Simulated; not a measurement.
# V2F6, PBE: a self-consistent calculation at fixed positions

Program: an electronic-structure code (development build), plane waves with its own PAW datasets. The cell is a known structure type with other elements put in, at an estimated volume. It was generated, and needn't be a real material.

## Input

Lengths are in Å, energies in eV and positions fractional. Keys for the starting density, mixing and convergence are left out.

```yaml
crystal:
  lattice:
    - [4.95514092, 0.0, 0.0]
    - [-2.47757097, 4.29128533, 0.0]
    - [-2.47757097, 1.43042844, 4.58701684]
  atoms:
    - { symbol: V, position: [0.0, 0.0, 0.0], spin: 2, spin_axis: [-0.37787, -0.37061, 0.84845] }
    - { symbol: V, position: [0.5, 0.5, 0.5], spin: 2, spin_axis: [0.36171, -0.13653, 0.92224] }
    - { symbol: F, position: [0.1092, 0.25, 0.25] }
    - { symbol: F, position: [0.75, 0.6092, 0.25] }
    - { symbol: F, position: [0.3908, 0.8908, 0.25] }
    - { symbol: F, position: [0.8908, 0.75, 0.75] }
    - { symbol: F, position: [0.25, 0.3908, 0.75] }
    - { symbol: F, position: [0.6092, 0.1092, 0.75] }
kpoints:
  mp_grid: { grid: [5, 5, 4], shift: [0.5, 0.5, 0.5] }
magnetization:
  noncollinear: true
  spin_orbit: false
scf:
  occupations: { method: fermi_dirac }
hamiltonian:
  pseudopotentials: { kind: paw }
  xc: pbe
basis:
  ecutwfc: 420
```

## Result

- Free energy: -10681.3401 eV per cell, -1335.1675 eV per atom (its zero depends on the PAW datasets)
- Energy extrapolated to zero smearing: -10681.2437 eV per cell
- Valence electrons: 68
- k-points at the start of the run: 30
- Spin: spinor wavefunctions
- Total spin moment of the cell: about (0.0, -1.1, 3.8) μB

Electrons near each atom are the smooth valence density's integral over a sphere (radii in Å: V 1.40, F 0.96). The spheres may overlap, only waves up to 11 Å⁻¹ are summed, and the values aren't ionic charges. The spin moments are the program's own, under a smooth weight round each atom that overlaps its neighbours', so an atom can show some of a neighbour's spin and they needn't add up to the total.

| Atom | Electrons | Spin moment (x, y, z), μB |
|---|---|---|
| V 1 | 12.71 | -0.01, -0.47, 1.66 |
| V 2 | 12.71 | -0.02, -0.47, 1.66 |
| F 3 | 6.73 | 0.00, -0.05, 0.19 |
| F 4 | 6.73 | 0.00, -0.05, 0.19 |
| F 5 | 6.73 | 0.00, -0.05, 0.19 |
| F 6 | 6.73 | 0.00, -0.05, 0.19 |
| F 7 | 6.73 | 0.00, -0.05, 0.19 |
| F 8 | 6.73 | 0.00, -0.05, 0.19 |

Long-wave Fourier components of the smooth valence density, as its integral over the cell times exp(-iG·r), in electrons:

| h k l | d, Å | Re | Im |
|---|---|---|---|
| 0 1 1 | 3.641 | 21.5 | 0.00 |
| 1 -1 0 | 3.641 | 21.5 | 0.00 |
| 1 0 -1 | 3.641 | 21.5 | 0.00 |
| 0 1 -1 | 2.684 | 12.4 | 0.00 |
| 1 0 1 | 2.684 | 12.4 | 0.00 |
| 1 -1 -2 | 2.684 | 12.4 | 0.00 |
| 1 -2 -1 | 2.478 | 0.06 | 0.00 |
| 1 1 0 | 2.478 | 0.06 | 0.00 |
| 2 -1 -1 | 2.478 | 0.06 | 0.00 |
| 0 0 2 | 2.293 | -14.0 | 0.00 |
| 1 1 1 | 2.180 | -22.0 | 0.00 |
| 1 -2 0 | 2.180 | -22.0 | 0.00 |
| 1 1 -1 | 2.180 | 22.0 | 0.00 |
| 1 -2 -2 | 2.180 | 22.0 | 0.00 |

This state isn't known to be the ground state.
